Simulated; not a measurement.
# ScV2O8K3, a composed functional: a self-consistent calculation at fixed positions

Program: an electronic-structure code (development build), plane waves with its own PAW datasets. The cell matches entry 4331324 of the Crystallography Open Database, at 1.000 times its volume per atom.

## Input

Lengths are in Å, energies in eV and positions fractional. Keys for the starting density, mixing and convergence are left out.

```yaml
crystal:
  lattice:
    - [5.7638, 0.0, 0.0]
    - [-2.8819, 4.9916, 0.0]
    - [0.0, 0.0, 7.4746]
  atoms:
    - { symbol: Sc, position: [0.0, 0.0, 0.5] }
    - { symbol: V, position: [0.6667, 0.3333, 0.74601] }
    - { symbol: V, position: [0.3333, 0.6667, 0.25399] }
    - { symbol: O, position: [0.6667, 0.3333, 0.965] }
    - { symbol: O, position: [0.3333, 0.6667, 0.035] }
    - { symbol: O, position: [0.3402, 0.17011, 0.6665] }
    - { symbol: O, position: [0.82989, 0.17009, 0.6665] }
    - { symbol: O, position: [0.82991, 0.6598, 0.6665] }
    - { symbol: O, position: [0.17011, 0.3402, 0.3335] }
    - { symbol: O, position: [0.17009, 0.82989, 0.3335] }
    - { symbol: O, position: [0.6598, 0.82991, 0.3335] }
    - { symbol: K, position: [0.6667, 0.3333, 0.31028] }
    - { symbol: K, position: [0.3333, 0.6667, 0.68972] }
    - { symbol: K, position: [0.0, 0.0, 0.0] }
kpoints:
  mp_grid: { grid: [4, 4, 3], shift: [0.0, 0.0, 0.5] }
magnetization:
  spin_polarized: false
scf:
  occupations: { method: fermi_dirac, width: 0.0847 }
  lower_state_search: "off"
hamiltonian:
  pseudopotentials: { kind: paw }
  xc: { exchange: { pbe: 0.68, slater: 0.32 }, correlation: lyp }
basis:
  ecutwfc: 420
```

## Result

- Free energy: -16961.1554 eV per cell, -1211.5111 eV per atom (its zero depends on the PAW datasets)
- Energy extrapolated to zero smearing: -16961.1554 eV per cell
- Valence electrons: 112
- k-points at the start of the run: 17
- Spin: not polarised

Electrons near each atom are the smooth valence density's integral over a sphere (radii in Å: Sc 1.40, V 1.40, O 0.95, K 1.40). The spheres may overlap, only waves up to 11 Å⁻¹ are summed, and the values aren't ionic charges.

| Atom | Electrons |
|---|---|
| Sc 1 | 9.97 |
| V 2 | 14.91 |
| V 3 | 14.91 |
| O 4 | 5.70 |
| O 5 | 5.70 |
| O 6 | 5.72 |
| O 7 | 5.72 |
| O 8 | 5.72 |
| O 9 | 5.72 |
| O 10 | 5.72 |
| O 11 | 5.72 |
| K 12 | 7.88 |
| K 13 | 7.88 |
| K 14 | 7.80 |

Long-wave Fourier components of the smooth valence density, as its integral over the cell times exp(-iG·r), in electrons:

| h k l | d, Å | Re | Im |
|---|---|---|---|
| 0 0 1 | 7.475 | -14.3 | 0.00 |
| 0 1 0 | 4.992 | -2.89 | 0.00 |
| 1 0 0 | 4.992 | -2.89 | 0.00 |
| 1 -1 0 | 4.992 | -2.91 | 0.00 |
| 0 1 1 | 4.151 | 10.8 | 0.00 |
| 0 1 -1 | 4.151 | -23.2 | 0.00 |
| 1 0 1 | 4.151 | -23.2 | 0.00 |
| 1 0 -1 | 4.151 | 10.8 | 0.00 |
| 1 -1 1 | 4.151 | 10.8 | 0.00 |
| 1 -1 -1 | 4.151 | -23.2 | 0.00 |
| 0 0 2 | 3.737 | -20.0 | 0.00 |
| 0 1 2 | 2.992 | 18.5 | 0.00 |
| 0 1 -2 | 2.992 | 15.5 | 0.00 |
| 1 0 2 | 2.992 | 15.5 | 0.00 |

This state isn't known to be the ground state.
